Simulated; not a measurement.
# Zn2Pd2, PBE: a self-consistent calculation at fixed positions

Program: an electronic-structure code (development build), plane waves with its own PAW datasets. The cell matches entry 1538775 of the Crystallography Open Database, at 1.001 times its volume per atom.

## Input

Lengths are in Å, energies in eV and positions fractional. Keys for the starting density, mixing and convergence are left out.

```yaml
crystal:
  lattice:
    - [4.101682, 0.0, 0.0]
    - [0.0, 4.101682, 0.0]
    - [0.0, 0.0, 3.347373]
  atoms:
    - { symbol: Zn, position: [0.0, 0.5, 0.5] }
    - { symbol: Zn, position: [0.5, 0.0, 0.5] }
    - { symbol: Pd, position: [0.0, 0.0, 0.0] }
    - { symbol: Pd, position: [0.5, 0.5, 0.0] }
kpoints:
  mp_grid: { grid: [5, 5, 5], shift: [0.5, 0.5, 0.5] }
magnetization:
  spin_polarized: false
scf:
  occupations: { method: fermi_dirac }
  lower_state_search: "off"
hamiltonian:
  pseudopotentials: { kind: paw }
  xc: pbe
basis:
  ecutwfc: 420
```

## Result

- Free energy: -20585.9907 eV per cell, -5146.4977 eV per atom (its zero depends on the PAW datasets)
- Energy extrapolated to zero smearing: -20585.9683 eV per cell
- Valence electrons: 60
- k-points at the start of the run: 18
- Spin: not polarised

Electrons near each atom are the smooth valence density's integral over a sphere (radii in Å: Zn 1.40, Pd 1.40). The spheres may overlap, only waves up to 11 Å⁻¹ are summed, and the values aren't ionic charges.

| Atom | Electrons |
|---|---|
| Zn 1 | 11.47 |
| Zn 2 | 11.47 |
| Pd 3 | 17.48 |
| Pd 4 | 17.48 |

Long-wave Fourier components of the smooth valence density, as its integral over the cell times exp(-iG·r), in electrons:

| h k l | d, Å | Re | Im |
|---|---|---|---|
| 0 0 1 | 3.347 | 7.41 | 0.00 |
| 1 1 0 | 2.900 | 6.12 | 0.00 |
| 1 -1 0 | 2.900 | 6.12 | 0.00 |
| 1 1 1 | 2.192 | 30.5 | 0.00 |
| 1 1 -1 | 2.192 | 30.5 | 0.00 |
| 1 -1 1 | 2.192 | 30.5 | 0.00 |
| 1 -1 -1 | 2.192 | 30.5 | 0.00 |
| 0 2 0 | 2.051 | 28.4 | 0.00 |
| 2 0 0 | 2.051 | 28.4 | 0.00 |
| 0 2 1 | 1.749 | 0.46 | 0.00 |
| 0 2 -1 | 1.749 | 0.46 | 0.00 |
| 2 0 1 | 1.749 | 0.46 | 0.00 |
| 2 0 -1 | 1.749 | 0.46 | 0.00 |
| 0 0 2 | 1.674 | 21.7 | 0.00 |

This state isn't known to be the ground state.
